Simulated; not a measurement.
# Bi4Fe4O12, PBE: a self-consistent calculation at fixed positions

Program: an electronic-structure code (development build), plane waves with its own PAW datasets. The cell matches entry 7233675 of the Crystallography Open Database, at 1.037 times its volume per atom.

## Input

Lengths are in Å, energies in eV and positions fractional. Keys for the starting density, mixing and convergence are left out.

```yaml
crystal:
  lattice:
    - [5.65029556, 3.26221372, 9.36508278]
    - [-2.82514778, 1.63110686, 4.68254139]
    - [0.0, -3.2622036, 4.68254139]
  atoms:
    - { symbol: Bi, position: [0.0, 0.0, 0.0] }
    - { symbol: Bi, position: [0.5, 0.0, 0.0] }
    - { symbol: Bi, position: [0.25, 0.5, 0.5] }
    - { symbol: Bi, position: [0.75, 0.5, 0.5] }
    - { symbol: Fe, position: [0.110545, 0.22109, 0.22109] }
    - { symbol: Fe, position: [0.610545, 0.22109, 0.22109] }
    - { symbol: Fe, position: [0.360545, 0.72109, 0.72109] }
    - { symbol: Fe, position: [0.860545, 0.72109, 0.72109] }
    - { symbol: O, position: [0.19915, 0.52383, 0.93489] }
    - { symbol: O, position: [0.69915, 0.52383, 0.93489] }
    - { symbol: O, position: [0.467445, 0.3983, 0.52383] }
    - { symbol: O, position: [0.967445, 0.3983, 0.52383] }
    - { symbol: O, position: [0.261915, 0.93489, 0.3983] }
    - { symbol: O, position: [0.761915, 0.93489, 0.3983] }
    - { symbol: O, position: [0.217445, 0.02383, 0.8983] }
    - { symbol: O, position: [0.717445, 0.02383, 0.8983] }
    - { symbol: O, position: [0.011915, 0.8983, 0.43489] }
    - { symbol: O, position: [0.511915, 0.8983, 0.43489] }
    - { symbol: O, position: [0.44915, 0.43489, 0.02383] }
    - { symbol: O, position: [0.94915, 0.43489, 0.02383] }
kpoints:
  mp_grid: { grid: [2, 4, 4], shift: [0.0, 0.0, 0.0] }
magnetization:
  spin_polarized: true
scf:
  occupations: { method: fermi_dirac }
hamiltonian:
  pseudopotentials: { kind: paw }
  xc: pbe
basis:
  ecutwfc: 420
```

## Result

- Free energy: -74311.9360 eV per cell, -3715.5968 eV per atom (its zero depends on the PAW datasets)
- Energy extrapolated to zero smearing: -74311.9294 eV per cell
- Valence electrons: 196
- k-points at the start of the run: 20 (the crystal's symmetry wasn't imposed)
- Spin: collinear
- Total spin moment of the cell: about 0.0 μB

Electrons near each atom are the smooth valence density's integral over a sphere (radii in Å: Bi 1.40, Fe 1.40, O 0.95). The spheres may overlap, only waves up to 11 Å⁻¹ are summed, and the values aren't ionic charges. The spin moments are the program's own, from other spheres that don't overlap.

| Atom | Electrons | Spin moment, μB |
|---|---|---|
| Bi 1 | 12.61 | 0.00 |
| Bi 2 | 12.61 | 0.00 |
| Bi 3 | 12.61 | 0.00 |
| Bi 4 | 12.61 | 0.00 |
| Fe 5 | 15.76 | -3.51 |
| Fe 6 | 15.76 | -3.51 |
| Fe 7 | 15.76 | 3.51 |
| Fe 8 | 15.76 | 3.51 |
| O 9 | 5.64 | -0.07 |
| O 10 | 5.64 | -0.07 |
| O 11 | 5.64 | -0.07 |
| O 12 | 5.64 | -0.07 |
| O 13 | 5.64 | -0.07 |
| O 14 | 5.64 | -0.07 |
| O 15 | 5.64 | 0.07 |
| O 16 | 5.64 | 0.07 |
| O 17 | 5.64 | 0.07 |
| O 18 | 5.64 | 0.07 |
| O 19 | 5.64 | 0.07 |
| O 20 | 5.64 | 0.07 |

Long-wave Fourier components of the smooth valence density, as its integral over the cell times exp(-iG·r), in electrons:

| h k l | d, Å | Re | Im |
|---|---|---|---|
| 2 1 0 | 4.015 | -19.9 | -31.6 |
| 0 1 1 | 4.015 | -19.9 | -31.6 |
| 2 0 1 | 4.015 | -19.9 | -31.6 |
| 2 1 2 | 2.853 | 53.5 | 16.8 |
| 2 2 1 | 2.853 | 53.5 | 16.8 |
| 4 1 1 | 2.853 | 53.5 | 16.8 |
| 0 1 -1 | 2.825 | 53.4 | 0.00 |
| 2 0 -1 | 2.825 | 53.4 | 0.00 |
| 2 -1 0 | 2.825 | 53.4 | 0.00 |
| 2 2 0 | 2.419 | -17.4 | 13.8 |
| 4 1 0 | 2.419 | 17.4 | -13.8 |
| 0 1 2 | 2.419 | -17.4 | 13.8 |
| 2 0 2 | 2.419 | 17.4 | -13.8 |
| 0 2 1 | 2.419 | 17.4 | -13.8 |

This state isn't known to be the ground state.
